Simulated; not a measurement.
# Cs4Pd2C3, r2SCAN: a self-consistent calculation at fixed positions

Program: an electronic-structure code (development build), plane waves with its own PAW datasets. The cell is a crystal's, with a point defect. It was generated, and needn't be a real material.

## Input

Lengths are in Å, energies in eV and positions fractional. Keys for the starting density, mixing and convergence are left out.

```yaml
crystal:
  lattice:
    - [2.826417, 4.870557, -0.016646]
    - [-2.778404, 4.842837, -0.032872]
    - [0.030572, -0.053864, 10.602621]
  atoms:
    - { symbol: Cs, position: [0.336717, 0.331597, 0.138775] }
    - { symbol: Cs, position: [0.338009, 0.31708, 0.632974] }
    - { symbol: Cs, position: [0.658974, 0.667863, 0.367088] }
    - { symbol: Cs, position: [0.669242, 0.666639, 0.861587] }
    - { symbol: Pd, position: [0.999031, 0.010996, 0.999562] }
    - { symbol: Pd, position: [0.002419, 0.991028, 0.495403] }
    - { symbol: C, position: [0.00449, 0.006184, 0.695401] }
    - { symbol: C, position: [0.98966, 0.999499, 0.311075] }
    - { symbol: C, position: [0.988197, 0.009023, 0.810698] }
kpoints:
  mp_grid: { grid: [4, 4, 2], shift: [0.5, 0.5, 0.0] }
magnetization:
  spin_polarized: false
scf:
  occupations: { method: fermi_dirac }
  lower_state_search: "off"
hamiltonian:
  pseudopotentials: { kind: paw }
  xc: r2scan
basis:
  ecutwfc: 500
```

## Result

- Free energy: -37466.1898 eV per cell, -4162.9100 eV per atom (its zero depends on the PAW datasets)
- Energy extrapolated to zero smearing: -37466.0990 eV per cell
- Valence electrons: 84
- k-points at the start of the run: 16
- Spin: not polarised

Electrons near each atom are the smooth valence density's integral over a sphere (radii in Å: Cs 1.40, Pd 1.40, C 1.06). The spheres may overlap, only waves up to 11 Å⁻¹ are summed, and the values aren't ionic charges.

| Atom | Electrons |
|---|---|
| Cs 1 | 6.68 |
| Cs 2 | 6.70 |
| Cs 3 | 6.70 |
| Cs 4 | 6.70 |
| Pd 5 | 17.30 |
| Pd 6 | 17.49 |
| C 7 | 4.32 |
| C 8 | 3.34 |
| C 9 | 4.35 |

Long-wave Fourier components of the smooth valence density, as its integral over the cell times exp(-iG·r), in electrons:

| h k l | d, Å | Re | Im |
|---|---|---|---|
| 0 0 1 | 10.602 | -1.80 | 3.13 |
| 0 0 2 | 5.301 | 20.2 | 3.70 |
| 1 0 0 | 4.875 | 28.9 | 0.28 |
| 1 1 0 | 4.856 | 29.1 | -0.51 |
| 0 1 0 | 4.834 | 29.8 | -0.78 |
| 1 1 -1 | 4.432 | -1.47 | -3.44 |
| 1 0 -1 | 4.429 | -0.38 | -2.32 |
| 1 0 1 | 4.429 | -0.94 | 3.28 |
| 0 1 -1 | 4.415 | -1.49 | -4.62 |
| 1 1 1 | 4.398 | -0.18 | 0.86 |
| 0 1 1 | 4.381 | -0.89 | 1.16 |
| 1 1 -2 | 3.599 | 7.65 | -3.53 |
| 0 1 -2 | 3.590 | 35.4 | -2.47 |
| 1 0 -2 | 3.588 | 35.4 | -3.29 |

This state isn't known to be the ground state.
